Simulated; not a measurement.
# C4Tb2, PBE +U: a self-consistent calculation at fixed positions

Program: an electronic-structure code (development build), plane waves with its own PAW datasets. The cell matches entry 1528324 of the Crystallography Open Database, at 1.027 times its volume per atom.

## Input

Lengths are in Å, energies in eV and positions fractional. Keys for the starting density, mixing and convergence are left out.

```yaml
crystal:
  lattice:
    - [0.0, 3.71083922, 0.0]
    - [1.85541961, -1.85541961, 3.1307053]
    - [-3.71083922, 0.0, 6.26141061]
  atoms:
    - { symbol: C, position: [0.198, 0.396, 0.198] }
    - { symbol: C, position: [0.698, 0.396, 0.698] }
    - { symbol: C, position: [0.302, 0.604, 0.302] }
    - { symbol: C, position: [0.802, 0.604, 0.802] }
    - { symbol: Tb, position: [0.0, 0.0, 0.0], spin: 6.0 }
    - { symbol: Tb, position: [0.5, 0.0, 0.5], spin: -6.0 }
kpoints:
  mp_grid: { grid: [6, 6, 3], shift: [0.0, 0.5, 0.0] }
magnetization:
  spin_polarized: true
scf:
  occupations: { method: fermi_dirac }
hamiltonian:
  pseudopotentials: { kind: paw }
  xc: pbe
  hubbard:
    projectors: all-electron-ortho-atomic
    sites: [{ species: Tb, l: f, u_eff: 6.24 }]
basis:
  ecutwfc: 420
```

## Result

- Free energy: -20891.5154 eV per cell, -3481.9192 eV per atom (its zero depends on the PAW datasets)
- Energy extrapolated to zero smearing: -20891.4875 eV per cell
- Valence electrons: 54
- k-points at the start of the run: 33
- Spin: collinear
- Total spin moment of the cell: about 0.0 μB

Electrons near each atom are the smooth valence density's integral over a sphere (radii in Å: C 1.06, Tb 1.40). The spheres may overlap, only waves up to 11 Å⁻¹ are summed, and the values aren't ionic charges. The spin moments are the program's own, from other spheres that don't overlap.

| Atom | Electrons | Spin moment, μB |
|---|---|---|
| C 1 | 4.22 | -0.01 |
| C 2 | 4.22 | 0.01 |
| C 3 | 4.22 | 0.01 |
| C 4 | 4.22 | -0.01 |
| Tb 5 | 16.71 | 5.96 |
| Tb 6 | 16.71 | -5.96 |

Long-wave Fourier components of the smooth valence density, as its integral over the cell times exp(-iG·r), in electrons:

| h k l | d, Å | Re | Im |
|---|---|---|---|
| 0 0 2 | 3.192 | 16.1 | 0.00 |
| 1 0 1 | 3.192 | 16.1 | 0.00 |
| 1 -1 -1 | 3.192 | 16.1 | 0.00 |
| 0 1 0 | 3.192 | 16.1 | 0.00 |
| 0 1 2 | 3.131 | 25.7 | 0.00 |
| 1 0 -1 | 2.624 | 28.8 | 0.00 |
| 1 -1 1 | 2.624 | 28.8 | 0.00 |
| 1 0 3 | 2.011 | 16.6 | 0.00 |
| 1 -1 -3 | 2.011 | 16.6 | 0.00 |
| 1 1 1 | 2.011 | 16.6 | 0.00 |
| 1 -2 -1 | 2.011 | 16.6 | 0.00 |
| 2 -1 0 | 1.855 | 17.7 | 0.00 |
| 0 1 -2 | 1.855 | 17.7 | 0.00 |
| 0 1 4 | 1.819 | 14.4 | 0.00 |

This state isn't known to be the ground state. An open f shell has many self-consistent states, and a run often ends in a higher one.
